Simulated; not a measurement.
# Lu2Ru4, PBE: a self-consistent calculation at fixed positions

Program: an electronic-structure code (development build), plane waves with its own PAW datasets. The cell is a known structure type with other elements put in, at an estimated volume. It was generated, and needn't be a real material.

## Input

Lengths are in Å, energies in eV and positions fractional. Keys for the starting density, mixing and convergence are left out.

```yaml
crystal:
  lattice:
    - [0.0, 3.601619, 3.601619]
    - [3.601619, 0.0, 3.601619]
    - [3.601619, 3.601619, 0.0]
  atoms:
    - { symbol: Lu, position: [0.0, 0.0, 0.0] }
    - { symbol: Lu, position: [0.25, 0.25, 0.25] }
    - { symbol: Ru, position: [0.625, 0.625, 0.625] }
    - { symbol: Ru, position: [0.125, 0.625, 0.625] }
    - { symbol: Ru, position: [0.625, 0.625, 0.125] }
    - { symbol: Ru, position: [0.625, 0.125, 0.625] }
kpoints:
  mp_grid: { grid: [4, 4, 4], shift: [0.0, 0.0, 0.0] }
magnetization:
  spin_polarized: false
scf:
  occupations: { method: cold, width: 0.0102 }
  lower_state_search: "off"
hamiltonian:
  pseudopotentials: { kind: paw }
  xc: pbe
basis:
  ecutwfc: 420
```

## Result

- Free energy: -52980.6794 eV per cell, -8830.1132 eV per atom (its zero depends on the PAW datasets)
- Energy extrapolated to zero smearing: -52980.6793 eV per cell
- Valence electrons: 114
- k-points at the start of the run: 8
- Spin: not polarised

Electrons near each atom are the smooth valence density's integral over a sphere (radii in Å: Lu 1.40, Ru 1.40). The spheres may overlap, only waves up to 11 Å⁻¹ are summed, and the values aren't ionic charges.

| Atom | Electrons |
|---|---|
| Lu 1 | 23.19 |
| Lu 2 | 23.19 |
| Ru 3 | 15.59 |
| Ru 4 | 15.59 |
| Ru 5 | 15.59 |
| Ru 6 | 15.59 |

Long-wave Fourier components of the smooth valence density, as the integral over the cell of the density times exp(-iG·r), in electrons:

| h k l | d, Å | Re | Im |
|---|---|---|---|
| 0 0 1 | 4.159 | 2.96 | -2.96 |
| 0 1 0 | 4.159 | 2.96 | -2.96 |
| 1 0 0 | 4.159 | 2.96 | -2.96 |
| 1 1 1 | 4.159 | 2.96 | 2.96 |
| 1 2 1 | 2.547 | 30.7 | 0.00 |
| 2 1 1 | 2.547 | 30.7 | 0.00 |
| 0 1 -1 | 2.547 | 30.7 | 0.00 |
| 1 0 -1 | 2.547 | 30.7 | 0.00 |
| 1 1 2 | 2.547 | 30.7 | 0.00 |
| 1 -1 0 | 2.547 | 30.7 | 0.00 |
| 0 1 2 | 2.172 | 22.9 | 22.9 |
| 0 2 1 | 2.172 | 22.9 | 22.9 |
| 1 0 2 | 2.172 | 22.9 | 22.9 |
| 1 1 -1 | 2.172 | 22.9 | -22.9 |

This state isn't known to be the ground state.
